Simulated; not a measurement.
# AgLi2Al, r2SCAN: a self-consistent calculation at fixed positions

Program: an electronic-structure code (development build), plane waves with its own PAW datasets. The cell is a known structure type with other elements put in, at an estimated volume. It was generated, and needn't be a real material.

## Input

Lengths are in Å, energies in eV and positions fractional. Keys for the starting density, mixing and convergence are left out.

```yaml
crystal:
  lattice:
    - [0.0, 3.093696, 3.093696]
    - [3.093696, 0.0, 3.093696]
    - [3.093696, 3.093696, 0.0]
  atoms:
    - { symbol: Ag, position: [0.75, 0.75, 0.75] }
    - { symbol: Li, position: [0.25, 0.25, 0.25] }
    - { symbol: Al, position: [0.0, 0.0, 0.0] }
    - { symbol: Li, position: [0.5, 0.5, 0.5] }
kpoints:
  mp_grid: { grid: [5, 5, 5], shift: [0.0, 0.0, 0.0] }
magnetization:
  spin_polarized: false
scf:
  occupations: { method: cold, width: 0.1345 }
  lower_state_search: "off"
hamiltonian:
  pseudopotentials: { kind: paw }
  xc: r2scan
basis:
  ecutwfc: 500
```

## Result

- Free energy: -8555.4842 eV per cell, -2138.8710 eV per atom (its zero depends on the PAW datasets)
- Energy extrapolated to zero smearing: -8555.4809 eV per cell
- Valence electrons: 28
- k-points at the start of the run: 10
- Spin: not polarised

Electrons near each atom are the smooth valence density's integral over a sphere (radii in Å: Ag 1.40, Li 1.40, Al 1.40). The spheres may overlap, only waves up to 11 Å⁻¹ are summed, and the values aren't ionic charges.

| Atom | Electrons |
|---|---|
| Ag 1 | 18.24 |
| Li 2 | 2.87 |
| Al 3 | 2.06 |
| Li 4 | 2.89 |

Long-wave Fourier components of the smooth valence density, as the integral over the cell of the density times exp(-iG·r), in electrons:

| h k l | d, Å | Re | Im |
|---|---|---|---|
| 1 1 1 | 3.572 | -1.16 | -12.1 |
| 0 1 0 | 3.572 | -1.16 | 12.1 |
| 1 0 0 | 3.572 | -1.16 | 12.1 |
| 0 0 1 | 3.572 | -1.16 | 12.1 |
| 0 1 1 | 3.094 | -12.3 | 0.00 |
| 1 0 1 | 3.094 | -12.3 | 0.00 |
| 1 1 0 | 3.094 | -12.3 | 0.00 |
| 1 2 1 | 2.188 | 12.3 | 0.00 |
| 2 1 1 | 2.188 | 12.3 | 0.00 |
| 0 1 -1 | 2.188 | 12.3 | 0.00 |
| 1 0 -1 | 2.188 | 12.3 | 0.00 |
| 1 1 2 | 2.188 | 12.3 | 0.00 |
| 1 -1 0 | 2.188 | 12.3 | 0.00 |
| 0 1 2 | 1.866 | -1.60 | -6.05 |

This state isn't known to be the ground state.
